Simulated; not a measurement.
# Ga2Cl6, r2SCAN: a self-consistent calculation at fixed positions

Program: an electronic-structure code (development build), plane waves with its own PAW datasets. The cell is a known structure type with other elements put in, at an estimated volume. It was generated, and needn't be a real material.

## Input

Lengths are in Å, energies in eV and positions fractional. Keys for the starting density, mixing and convergence are left out.

```yaml
crystal:
  lattice:
    - [3.144003, 5.44557, 0.0]
    - [-3.144003, 5.44557, 0.0]
    - [0.0, -3.63038, 5.297109]
  atoms:
    - { symbol: Ga, position: [0.0, 0.0, 0.0] }
    - { symbol: Cl, position: [0.1752, 0.3241, 0.249] }
    - { symbol: Cl, position: [0.7497, 0.1752, 0.249] }
    - { symbol: Cl, position: [0.3241, 0.7497, 0.249] }
    - { symbol: Cl, position: [0.8248, 0.6759, 0.751] }
    - { symbol: Cl, position: [0.2503, 0.8248, 0.751] }
    - { symbol: Cl, position: [0.6759, 0.2503, 0.751] }
    - { symbol: Ga, position: [0.5, 0.5, 0.5] }
kpoints:
  mp_grid: { grid: [4, 4, 4], shift: [0.0, 0.0, 0.5] }
magnetization:
  spin_polarized: false
scf:
  occupations: { method: gaussian, width: 0.1056 }
  lower_state_search: "off"
hamiltonian:
  pseudopotentials: { kind: paw }
  xc: r2scan
basis:
  ecutwfc: 500
```

## Result

- Free energy: -14089.7807 eV per cell, -1761.2226 eV per atom (its zero depends on the PAW datasets)
- Energy extrapolated to zero smearing: -14089.7807 eV per cell
- Valence electrons: 68
- k-points at the start of the run: 12
- Spin: not polarised

Electrons near each atom are the smooth valence density's integral over a sphere (radii in Å: Ga 1.40, Cl 1.28). The spheres may overlap, only waves up to 11 Å⁻¹ are summed, and the values aren't ionic charges.

| Atom | Electrons |
|---|---|
| Ga 1 | 12.31 |
| Cl 2 | 6.32 |
| Cl 3 | 6.32 |
| Cl 4 | 6.32 |
| Cl 5 | 6.32 |
| Cl 6 | 6.32 |
| Cl 7 | 6.32 |
| Ga 8 | 12.28 |

Long-wave Fourier components of the smooth valence density, as the integral over the cell of the density times exp(-iG·r), in electrons:

| h k l | d, Å | Re | Im |
|---|---|---|---|
| 0 0 1 | 5.297 | 0.21 | 0.00 |
| 0 1 0 | 5.152 | 0.02 | 0.00 |
| 1 0 0 | 5.152 | 0.02 | 0.00 |
| 1 1 -1 | 5.152 | 0.02 | 0.00 |
| 0 1 -1 | 4.492 | 29.0 | 0.00 |
| 1 0 -1 | 4.492 | 29.0 | 0.00 |
| 1 1 0 | 4.492 | 29.0 | 0.00 |
| 0 1 1 | 3.209 | 12.3 | 0.00 |
| 1 0 1 | 3.209 | 12.3 | 0.00 |
| 1 1 -2 | 3.209 | 12.3 | 0.00 |
| 1 -1 0 | 3.144 | 9.37 | 0.00 |
| 1 2 -1 | 3.144 | 9.37 | 0.00 |
| 2 1 -1 | 3.144 | 9.37 | 0.00 |
| 0 1 -2 | 2.745 | 0.05 | 0.00 |

This state isn't known to be the ground state.
